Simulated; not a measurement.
# Si2Cu4Mg2S8, r2SCAN: a self-consistent calculation at fixed positions

Program: an electronic-structure code (development build), plane waves with its own PAW datasets. The cell is a known structure type with other elements put in, then strained and with its atoms displaced. It was generated, and needn't be a real material.

## Input

Lengths are in Å, energies in eV and positions fractional. Keys for the starting density, mixing and convergence are left out.

```yaml
crystal:
  lattice:
    - [7.732784, 0.000375, 0.013823]
    - [0.00032, 6.600256, -0.005111]
    - [0.011309, -0.004893, 6.333802]
  atoms:
    - { symbol: Si, position: [0.002788, 0.322738, 0.00192] }
    - { symbol: Si, position: [0.503519, 0.665617, 0.491188] }
    - { symbol: Cu, position: [0.247313, 0.17418, 0.496493] }
    - { symbol: Cu, position: [0.256605, 0.821092, 0.986588] }
    - { symbol: Cu, position: [0.744739, 0.181834, 0.492772] }
    - { symbol: Cu, position: [0.752567, 0.821615, 0.994819] }
    - { symbol: Mg, position: [0.994886, 0.656372, 0.510648] }
    - { symbol: Mg, position: [0.504579, 0.343317, 0.009952] }
    - { symbol: S, position: [0.23244, 0.154606, 0.123804] }
    - { symbol: S, position: [0.269537, 0.837872, 0.624498] }
    - { symbol: S, position: [0.767773, 0.157901, 0.129997] }
    - { symbol: S, position: [0.729484, 0.833914, 0.618195] }
    - { symbol: S, position: [0.003033, 0.306219, 0.648105] }
    - { symbol: S, position: [0.503525, 0.694705, 0.151436] }
    - { symbol: S, position: [0.000716, 0.638649, 0.119548] }
    - { symbol: S, position: [0.497113, 0.363248, 0.613162] }
kpoints:
  mp_grid: { grid: [3, 3, 3], shift: [0.0, 0.0, 0.5] }
magnetization:
  spin_polarized: false
scf:
  occupations: { method: fermi_dirac, width: 0.1134 }
  lower_state_search: "off"
hamiltonian:
  pseudopotentials: { kind: paw }
  xc: r2scan
basis:
  ecutwfc: 500
```

## Result

- Free energy: -38915.2334 eV per cell, -2432.2021 eV per atom (its zero depends on the PAW datasets)
- Energy extrapolated to zero smearing: -38915.2333 eV per cell
- Valence electrons: 152
- k-points at the start of the run: 14
- Spin: not polarised

Electrons near each atom are the smooth valence density's integral over a sphere (radii in Å: Si 1.40, Cu 1.40, Mg 1.40, S 1.32). The spheres may overlap, only waves up to 11 Å⁻¹ are summed, and the values aren't ionic charges.

| Atom | Electrons |
|---|---|
| Si 1 | 3.55 |
| Si 2 | 3.71 |
| Cu 3 | 18.60 |
| Cu 4 | 18.58 |
| Cu 5 | 18.56 |
| Cu 6 | 18.56 |
| Mg 7 | 8.98 |
| Mg 8 | 8.93 |
| S 9 | 5.45 |
| S 10 | 5.45 |
| S 11 | 5.46 |
| S 12 | 5.47 |
| S 13 | 5.49 |
| S 14 | 5.54 |
| S 15 | 5.47 |
| S 16 | 5.52 |

Long-wave Fourier components of the smooth valence density, as the integral over the cell of the density times exp(-iG·r), in electrons:

| h k l | d, Å | Re | Im |
|---|---|---|---|
| 1 0 0 | 7.733 | -0.89 | 0.46 |
| 0 1 0 | 6.600 | 19.1 | 0.31 |
| 0 0 1 | 6.334 | -0.54 | 0.27 |
| 1 1 0 | 5.020 | -0.13 | 5.19 |
| 1 -1 0 | 5.020 | -0.21 | -7.37 |
| 1 0 1 | 4.909 | -7.63 | 0.79 |
| 1 0 -1 | 4.891 | -11.1 | -1.02 |
| 0 1 -1 | 4.574 | 3.18 | 42.0 |
| 0 1 1 | 4.566 | -2.59 | 42.3 |
| 1 -1 1 | 3.941 | 5.87 | 0.79 |
| 1 1 1 | 3.937 | 6.31 | 0.27 |
| 1 1 -1 | 3.932 | 5.06 | -0.03 |
| 1 -1 -1 | 3.928 | 4.88 | 1.67 |
| 2 0 0 | 3.866 | -45.0 | -0.08 |

This state isn't known to be the ground state.
